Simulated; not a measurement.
# Cr4P4Se4, PBE +U: a self-consistent calculation at fixed positions

Program: an electronic-structure code (development build), plane waves with its own PAW datasets. The cell is a known structure type with other elements put in, at an estimated volume. It was generated, and needn't be a real material.

## Input

Lengths are in Å, energies in eV and positions fractional. Keys for the starting density, mixing and convergence are left out.

```yaml
crystal:
  lattice:
    - [1.6930443, 6.02982091, 2.35764522]
    - [3.3860896, 0.0, 0.0]
    - [-1.6930443, -6.02982091, 7.07293567]
  atoms:
    - { symbol: Cr, position: [0.4282, 0.8812, 0.1906] }
    - { symbol: Cr, position: [0.9282, 0.8812, 0.6906] }
    - { symbol: Cr, position: [0.0718, 0.1188, 0.3094] }
    - { symbol: Cr, position: [0.5718, 0.1188, 0.8094] }
    - { symbol: P, position: [0.1105, 0.5, 0.1105] }
    - { symbol: P, position: [0.6105, 0.5, 0.6105] }
    - { symbol: P, position: [0.3895, 0.5, 0.3895] }
    - { symbol: P, position: [0.8895, 0.5, 0.8895] }
    - { symbol: Se, position: [0.3165, 0.789, 0.8945] }
    - { symbol: Se, position: [0.8165, 0.789, 0.3945] }
    - { symbol: Se, position: [0.1835, 0.211, 0.6055] }
    - { symbol: Se, position: [0.6835, 0.211, 0.1055] }
kpoints:
  mp_grid: { grid: [3, 6, 2], shift: [0.0, 0.5, 0.0] }
magnetization:
  spin_polarized: true
scf:
  occupations: { method: fermi_dirac, width: 0.0499 }
hamiltonian:
  pseudopotentials: { kind: paw }
  xc: pbe
  hubbard:
    projectors: all-electron-ortho-atomic
    sites:
      - { species: Cr, l: d, u_eff: 6.65 }
      - { species: Se, l: p, u_eff: 0.0 }
    v: [{ species: [Cr, Se], l: [d, p], v: 1.08, r_cut: 3.128 }]
basis:
  ecutwfc: 420
```

## Result

- Free energy: -38396.4874 eV per cell, -3199.7073 eV per atom (its zero depends on the PAW datasets)
- Energy extrapolated to zero smearing: -38396.4625 eV per cell
- Valence electrons: 140
- k-points at the start of the run: 18
- Spin: collinear
- Total spin moment of the cell: about -12.0 μB

Electrons near each atom are the smooth valence density's integral over a sphere (radii in Å: Cr 1.40, P 1.39, Se 1.40). The spheres may overlap, only waves up to 11 Å⁻¹ are summed, and the values aren't ionic charges. The spin moments are the program's own, from other spheres that don't overlap.

| Atom | Electrons | Spin moment, μB |
|---|---|---|
| Cr 1 | 13.40 | -3.60 |
| Cr 2 | 13.40 | -3.60 |
| Cr 3 | 13.40 | -3.60 |
| Cr 4 | 13.40 | -3.60 |
| P 5 | 4.83 | 0.21 |
| P 6 | 4.83 | 0.21 |
| P 7 | 4.83 | 0.21 |
| P 8 | 4.83 | 0.21 |
| Se 9 | 15.03 | 0.44 |
| Se 10 | 15.03 | 0.44 |
| Se 11 | 15.03 | 0.44 |
| Se 12 | 15.03 | 0.44 |

Long-wave Fourier components of the smooth valence density, as its integral over the cell times exp(-iG·r), in electrons:

| h k l | d, Å | Re | Im |
|---|---|---|---|
| 1 0 -1 | 6.030 | -31.2 | 0.00 |
| 0 0 2 | 4.391 | -18.4 | 0.00 |
| 1 0 1 | 4.391 | -18.4 | 0.00 |
| 1 1 -1 | 3.260 | 31.8 | 0.00 |
| 0 1 0 | 3.260 | 31.8 | 0.00 |
| 1 0 -3 | 3.059 | -4.52 | 0.00 |
| 2 0 0 | 3.059 | -4.52 | 0.00 |
| 2 0 -2 | 3.015 | -6.04 | 0.00 |
| 0 1 -2 | 2.750 | 4.45 | 0.00 |
| 1 1 1 | 2.750 | 4.45 | 0.00 |
| 2 1 -2 | 2.590 | -52.0 | 0.00 |
| 1 -1 -1 | 2.590 | -52.0 | 0.00 |
| 0 1 2 | 2.502 | -37.0 | 0.00 |
| 1 1 -3 | 2.502 | -37.0 | 0.00 |

This state isn't known to be the ground state.
